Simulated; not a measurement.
# HoSe2Na, a composed functional: a self-consistent calculation at fixed positions

Program: an electronic-structure code (development build), plane waves with its own PAW datasets. The cell is a known structure type with other elements put in, then strained and with its atoms displaced. It was generated, and needn't be a real material.

## Input

Lengths are in Å, energies in eV and positions fractional. Keys for the starting density, mixing and convergence are left out.

```yaml
crystal:
  lattice:
    - [1.939349, 3.583037, -0.157059]
    - [-1.948006, 3.588036, -0.144681]
    - [-0.017813, -2.681659, 6.748425]
  atoms:
    - { symbol: Ho, position: [0.020818, 0.996809, 0.018123] }
    - { symbol: Se, position: [0.232191, 0.332447, 0.765191] }
    - { symbol: Se, position: [0.73928, 0.781709, 0.231329] }
    - { symbol: Na, position: [0.504043, 0.520867, 0.510648] }
kpoints:
  mp_grid: { grid: [5, 5, 3], shift: [0.5, 0.5, 0.5] }
magnetization:
  spin_polarized: false
scf:
  occupations: { method: fermi_dirac }
  lower_state_search: "off"
hamiltonian:
  pseudopotentials: { kind: paw }
  xc: { exchange: { slater: 0.41, pbe: 0.59 }, correlation: pbe }
basis:
  ecutwfc: 420
```

## Result

- Free energy: -23510.8119 eV per cell, -5877.7030 eV per atom (its zero depends on the PAW datasets)
- Energy extrapolated to zero smearing: -23510.4812 eV per cell
- Valence electrons: 62
- k-points at the start of the run: 38
- Spin: not polarised

Electrons near each atom are the smooth valence density's integral over a sphere (radii in Å: Ho 1.40, Se 1.40, Na 1.40). The spheres may overlap, only waves up to 11 Å⁻¹ are summed, and the values aren't ionic charges.

| Atom | Electrons |
|---|---|
| Ho 1 | 19.10 |
| Se 2 | 15.12 |
| Se 3 | 15.19 |
| Na 4 | 8.35 |

Long-wave Fourier components of the smooth valence density, as its integral over the cell times exp(-iG·r), in electrons:

| h k l | d, Å | Re | Im |
|---|---|---|---|
| 0 0 1 | 6.630 | 13.5 | -1.52 |
| 1 1 -1 | 3.573 | 8.71 | 0.47 |
| 0 1 0 | 3.350 | 4.12 | 2.54 |
| 1 0 0 | 3.336 | 7.92 | -1.67 |
| 0 0 2 | 3.315 | -1.78 | -4.70 |
| 1 1 0 | 3.276 | -1.00 | 3.43 |
| 1 0 -1 | 3.274 | -1.62 | -1.77 |
| 0 1 -1 | 3.269 | -0.42 | 9.83 |
| 1 1 -2 | 3.029 | 41.3 | -4.85 |
| 0 1 1 | 2.772 | 37.7 | -9.26 |
| 1 0 1 | 2.754 | 39.1 | -1.60 |
| 1 0 -2 | 2.651 | 1.37 | 0.18 |
| 0 1 -2 | 2.639 | 4.66 | 3.45 |
| 1 1 1 | 2.553 | 1.08 | -0.07 |

This state isn't known to be the ground state.
